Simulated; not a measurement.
# In, r2SCAN: a self-consistent calculation at fixed positions

Program: an electronic-structure code (development build), plane waves with its own PAW datasets. The system is an isolated atom, molecule or cluster in a periodic box.

## Input

Lengths are in Å, energies in eV and positions fractional. Keys for the starting density, mixing and convergence are left out.

```yaml
crystal:
  lattice:
    - [9.015938, 0.0, 0.0]
    - [0.0, 9.015938, 0.0]
    - [0.0, 0.0, 9.015938]
  atoms:
    - { symbol: In, position: [0.5, 0.5, 0.5], spin: 1.0 }
kpoints:
  mp_grid: { grid: [1, 1, 1], shift: [0.0, 0.0, 0.0] }
magnetization:
  spin_polarized: true
scf:
  occupations: { method: fermi_dirac, width: 0.079 }
hamiltonian:
  pseudopotentials: { kind: paw }
  xc: r2scan
basis:
  ecutwfc: 500
```

## Result

- Free energy: -5609.4093 eV per cell, -5609.4093 eV per atom (its zero depends on the PAW datasets)
- Energy extrapolated to zero smearing: -5609.3991 eV per cell
- Valence electrons: 13
- k-points at the start of the run: 1 (the crystal's symmetry wasn't imposed)
- Spin: collinear
- Total spin moment of the cell: about 1.0 μB

Electrons near each atom are the smooth valence density's integral over a sphere (radii in Å: In 1.40). The spheres may overlap, only waves up to 11 Å⁻¹ are summed, and the values aren't ionic charges. The spin moments are the program's own, from other spheres that don't overlap.

| Atom | Electrons | Spin moment, μB |
|---|---|---|
| In 1 | 11.24 | 0.99 |

Long-wave Fourier components of the smooth valence density, as its integral over the cell times exp(-iG·r), in electrons:

| h k l | d, Å | Re | Im |
|---|---|---|---|
| 0 0 1 | 9.016 | -12.0 | 0.00 |
| 0 1 0 | 9.016 | -12.0 | 0.00 |
| 1 0 0 | 9.016 | -12.0 | 0.00 |
| 0 1 1 | 6.375 | 11.0 | 0.00 |
| 0 1 -1 | 6.375 | 11.4 | 0.00 |
| 1 0 1 | 6.375 | 11.0 | 0.00 |
| 1 0 -1 | 6.375 | 11.4 | 0.00 |
| 1 1 0 | 6.375 | 11.0 | 0.00 |
| 1 -1 0 | 6.375 | 11.4 | 0.00 |
| 1 1 1 | 5.205 | -10.1 | 0.00 |
| 1 1 -1 | 5.205 | -10.6 | 0.00 |
| 1 -1 1 | 5.205 | -10.6 | 0.00 |
| 1 -1 -1 | 5.205 | -10.6 | 0.00 |
| 0 0 2 | 4.508 | 9.84 | 0.00 |

This state isn't known to be the ground state.
